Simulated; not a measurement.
# Ti3Ca2O8, r2SCAN: a self-consistent calculation at fixed positions

Program: an electronic-structure code (development build), plane waves with its own PAW datasets. The cell is a crystal's, with a point defect. It was generated, and needn't be a real material.

## Input

Lengths are in Å, energies in eV and positions fractional. Keys for the starting density, mixing and convergence are left out.

```yaml
crystal:
  lattice:
    - [-0.012249, 0.01896, 3.226717]
    - [-0.207349, -10.325904, -0.060315]
    - [4.975561, 0.110567, 1.594361]
  atoms:
    - { symbol: Ti, position: [0.864914, 0.931961, 0.219166] }
    - { symbol: Ti, position: [0.098557, 0.073636, 0.769014] }
    - { symbol: Ti, position: [0.860162, 0.566243, 0.260224] }
    - { symbol: Ca, position: [0.580125, 0.755507, 0.791218] }
    - { symbol: Ca, position: [0.3874, 0.252537, 0.228433] }
    - { symbol: O, position: [0.535737, 0.998625, 0.993998] }
    - { symbol: O, position: [0.47294, 0.51017, 0.021206] }
    - { symbol: O, position: [0.930767, 0.743778, 0.147411] }
    - { symbol: O, position: [0.061634, 0.261394, 0.857152] }
    - { symbol: O, position: [0.818186, 0.108839, 0.50283] }
    - { symbol: O, position: [0.24004, 0.89594, 0.543688] }
    - { symbol: O, position: [0.784149, 0.40794, 0.474021] }
    - { symbol: O, position: [0.217155, 0.601824, 0.536032] }
kpoints:
  mp_grid: { grid: [6, 2, 4], shift: [0.5, 0.0, 0.5] }
magnetization:
  spin_polarized: false
scf:
  occupations: { method: fermi_dirac }
  lower_state_search: "off"
hamiltonian:
  pseudopotentials: { kind: paw }
  xc: r2scan
total_charge: 2
basis:
  ecutwfc: 500
```

## Result

- Free energy: -15733.4751 eV per cell, -1210.2673 eV per atom (its zero depends on the PAW datasets)
- Energy extrapolated to zero smearing: -15733.3163 eV per cell
- Valence electrons: 102
- k-points at the start of the run: 24
- Spin: not polarised

Electrons near each atom are the smooth valence density's integral over a sphere (radii in Å: Ti 1.40, Ca 1.40, O 0.95). The spheres may overlap, only waves up to 11 Å⁻¹ are summed, and the values aren't ionic charges.

| Atom | Electrons |
|---|---|
| Ti 1 | 10.91 |
| Ti 2 | 11.26 |
| Ti 3 | 11.15 |
| Ca 4 | 8.41 |
| Ca 5 | 8.33 |
| O 6 | 5.73 |
| O 7 | 5.45 |
| O 8 | 5.68 |
| O 9 | 5.45 |
| O 10 | 5.62 |
| O 11 | 5.58 |
| O 12 | 5.34 |
| O 13 | 5.45 |

Long-wave Fourier components of the smooth valence density, as its integral over the cell times exp(-iG·r), in electrons:

| h k l | d, Å | Re | Im |
|---|---|---|---|
| 0 1 0 | 10.319 | 8.99 | 4.72 |
| 0 2 0 | 5.160 | 9.22 | -7.21 |
| 0 0 1 | 4.979 | 1.38 | -7.96 |
| 0 1 -1 | 4.557 | -0.69 | -9.22 |
| 0 1 1 | 4.415 | 6.63 | 11.3 |
| 0 2 -1 | 3.657 | -8.97 | 6.57 |
| 0 2 1 | 3.512 | 2.55 | -4.46 |
| 0 3 0 | 3.440 | 0.76 | 8.13 |
| 1 0 0 | 3.076 | 9.46 | 5.81 |
| 1 0 1 | 3.062 | 5.92 | -2.35 |
| 1 -1 1 | 2.955 | -3.47 | 2.58 |
| 1 1 0 | 2.949 | -0.85 | -3.16 |
| 1 -1 0 | 2.947 | 10.6 | -1.44 |
| 1 1 1 | 2.917 | 11.3 | 11.4 |

This state isn't known to be the ground state.
